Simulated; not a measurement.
# Ta2Rb4S8Fe2, r2SCAN: a self-consistent calculation at fixed positions

Program: an electronic-structure code (development build), plane waves with its own PAW datasets. The cell is a known structure type with other elements put in, at an estimated volume. It was generated, and needn't be a real material.

## Input

Lengths are in Å, energies in eV and positions fractional. Keys for the starting density, mixing and convergence are left out.

```yaml
crystal:
  lattice:
    - [-5.642093, 0.0, 0.0]
    - [2.821046, 0.0, 12.020943]
    - [2.821046, 6.809214, 0.0]
  atoms:
    - { symbol: Ta, position: [0.625, 0.25, 0.25] }
    - { symbol: Ta, position: [0.375, 0.75, 0.75] }
    - { symbol: Rb, position: [0.4472, 0.8944, 0.25] }
    - { symbol: Rb, position: [0.8028, 0.6056, 0.25] }
    - { symbol: Rb, position: [0.5528, 0.1056, 0.75] }
    - { symbol: Rb, position: [0.1972, 0.3944, 0.75] }
    - { symbol: S, position: [0.53889, 0.35872, 0.44486] }
    - { symbol: S, position: [0.81983, 0.35872, 0.05514] }
    - { symbol: S, position: [0.23531, 0.14128, 0.05514] }
    - { symbol: S, position: [0.90597, 0.14128, 0.44486] }
    - { symbol: S, position: [0.46111, 0.64128, 0.55514] }
    - { symbol: S, position: [0.18017, 0.64128, 0.94486] }
    - { symbol: S, position: [0.76469, 0.85872, 0.94486] }
    - { symbol: S, position: [0.09403, 0.85872, 0.55514] }
    - { symbol: Fe, position: [0.125, 0.25, 0.25], spin: 4.0 }
    - { symbol: Fe, position: [0.875, 0.75, 0.75], spin: 4.0 }
kpoints:
  mp_grid: { grid: [4, 2, 3], shift: [0.0, 0.0, 0.5] }
magnetization:
  spin_polarized: true
scf:
  occupations: { method: fermi_dirac, width: 0.1298 }
hamiltonian:
  pseudopotentials: { kind: paw }
  xc: r2scan
basis:
  ecutwfc: 500
```

## Result

- Free energy: -49239.3103 eV per cell, -3077.4569 eV per atom (its zero depends on the PAW datasets)
- Energy extrapolated to zero smearing: -49239.3049 eV per cell
- Valence electrons: 142
- k-points at the start of the run: 14
- Spin: collinear
- Total spin moment of the cell: about 6.0 μB

Electrons near each atom are the smooth valence density's integral over a sphere (radii in Å: Ta 1.40, Rb 1.40, S 1.32, Fe 1.40). The spheres may overlap, only waves up to 11 Å⁻¹ are summed, and the values aren't ionic charges. The spin moments are the program's own, from other spheres that don't overlap.

| Atom | Electrons | Spin moment, μB |
|---|---|---|
| Ta 1 | 11.54 | -0.11 |
| Ta 2 | 11.54 | -0.11 |
| Rb 3 | 7.45 | 0.00 |
| Rb 4 | 7.45 | 0.00 |
| Rb 5 | 7.45 | 0.00 |
| Rb 6 | 7.45 | 0.00 |
| S 7 | 5.45 | 0.03 |
| S 8 | 5.45 | 0.03 |
| S 9 | 5.45 | 0.03 |
| S 10 | 5.45 | 0.03 |
| S 11 | 5.45 | 0.03 |
| S 12 | 5.45 | 0.03 |
| S 13 | 5.45 | 0.03 |
| S 14 | 5.45 | 0.03 |
| Fe 15 | 15.55 | 2.86 |
| Fe 16 | 15.55 | 2.86 |

Long-wave Fourier components of the smooth valence density, as its integral over the cell times exp(-iG·r), in electrons:

| h k l | d, Å | Re | Im |
|---|---|---|---|
| 0 2 0 | 6.011 | -51.5 | 0.00 |
| 0 1 1 | 5.925 | -43.2 | 0.00 |
| 0 1 -1 | 5.925 | 43.2 | 0.00 |
| 1 0 0 | 5.094 | 1.20 | 0.00 |
| 1 0 -1 | 5.094 | 1.20 | 0.00 |
| 1 -1 -1 | 5.094 | -1.20 | 0.00 |
| 1 -1 0 | 5.094 | 1.20 | 0.00 |
| 1 1 0 | 4.370 | -10.1 | 0.00 |
| 1 -2 0 | 4.370 | -10.1 | 0.00 |
| 1 -2 -1 | 4.370 | -10.1 | 0.00 |
| 1 1 -1 | 4.370 | 10.1 | 0.00 |
| 1 -3 -1 | 3.534 | 6.71 | 0.00 |
| 1 2 0 | 3.534 | -6.71 | 0.00 |
| 1 2 -1 | 3.534 | -6.71 | 0.00 |

This state isn't known to be the ground state.
